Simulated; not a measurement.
# NaNiF3, HSE06: a self-consistent calculation at fixed positions

Program: an electronic-structure code (development build), plane waves with its own PAW datasets. The cell is a known structure type with other elements put in, at an estimated volume. It was generated, and needn't be a real material.

## Input

Lengths are in Å, energies in eV and positions fractional. Keys for the starting density, mixing and convergence are left out.

```yaml
crystal:
  lattice:
    - [3.698816, 0.0, 0.0]
    - [0.0, 3.698816, 0.0]
    - [0.0, 0.0, 3.698816]
  atoms:
    - { symbol: Na, position: [0.0, 0.0, 0.0] }
    - { symbol: Ni, position: [0.5, 0.5, 0.5], spin: 2.0 }
    - { symbol: F, position: [0.5, 0.5, 0.0] }
    - { symbol: F, position: [0.0, 0.5, 0.5] }
    - { symbol: F, position: [0.5, 0.0, 0.5] }
kpoints:
  mp_grid: { grid: [5, 5, 5], shift: [0, 0, 0] }
magnetization:
  spin_polarized: true
scf:
  occupations: { method: fermi_dirac }
hamiltonian:
  pseudopotentials: { kind: paw }
  xc: hse06
basis:
  ecutwfc: 420
```

## Result

- Free energy: -9752.0156 eV per cell, -1950.4031 eV per atom (its zero depends on the PAW datasets)
- Energy extrapolated to zero smearing: -9752.0156 eV per cell
- Valence electrons: 48
- k-points at the start of the run: 10
- Spin: collinear
- Total spin moment of the cell: about 2.0 μB

Electrons near each atom are the smooth valence density's integral over a sphere (radii in Å: Na 1.40, Ni 1.38, F 0.96). The spheres may overlap, only waves up to 11 Å⁻¹ are summed, and the values aren't ionic charges. The spin moments are the program's own, from other spheres that don't overlap.

| Atom | Electrons | Spin moment, μB |
|---|---|---|
| Na 1 | 8.18 | 0.00 |
| Ni 2 | 19.06 | 1.72 |
| F 3 | 6.87 | 0.07 |
| F 4 | 6.87 | 0.07 |
| F 5 | 6.87 | 0.07 |

Long-wave Fourier components of the smooth valence density, as the integral over the cell of the density times exp(-iG·r), in electrons:

| h k l | d, Å | Re | Im |
|---|---|---|---|
| 0 0 1 | 3.699 | -13.5 | 0.00 |
| 0 1 0 | 3.699 | -13.5 | 0.00 |
| 1 0 0 | 3.699 | -13.5 | 0.00 |
| 0 1 1 | 2.615 | 13.7 | 0.00 |
| 0 1 -1 | 2.615 | 13.7 | 0.00 |
| 1 0 1 | 2.615 | 13.7 | 0.00 |
| 1 0 -1 | 2.615 | 13.7 | 0.00 |
| 1 1 0 | 2.615 | 13.7 | 0.00 |
| 1 -1 0 | 2.615 | 13.7 | 0.00 |
| 1 1 1 | 2.135 | 7.44 | 0.00 |
| 1 1 -1 | 2.135 | 7.44 | 0.00 |
| 1 -1 1 | 2.135 | 7.44 | 0.00 |
| 1 -1 -1 | 2.135 | 7.44 | 0.00 |
| 0 0 2 | 1.849 | 25.9 | 0.00 |

This state isn't known to be the ground state.
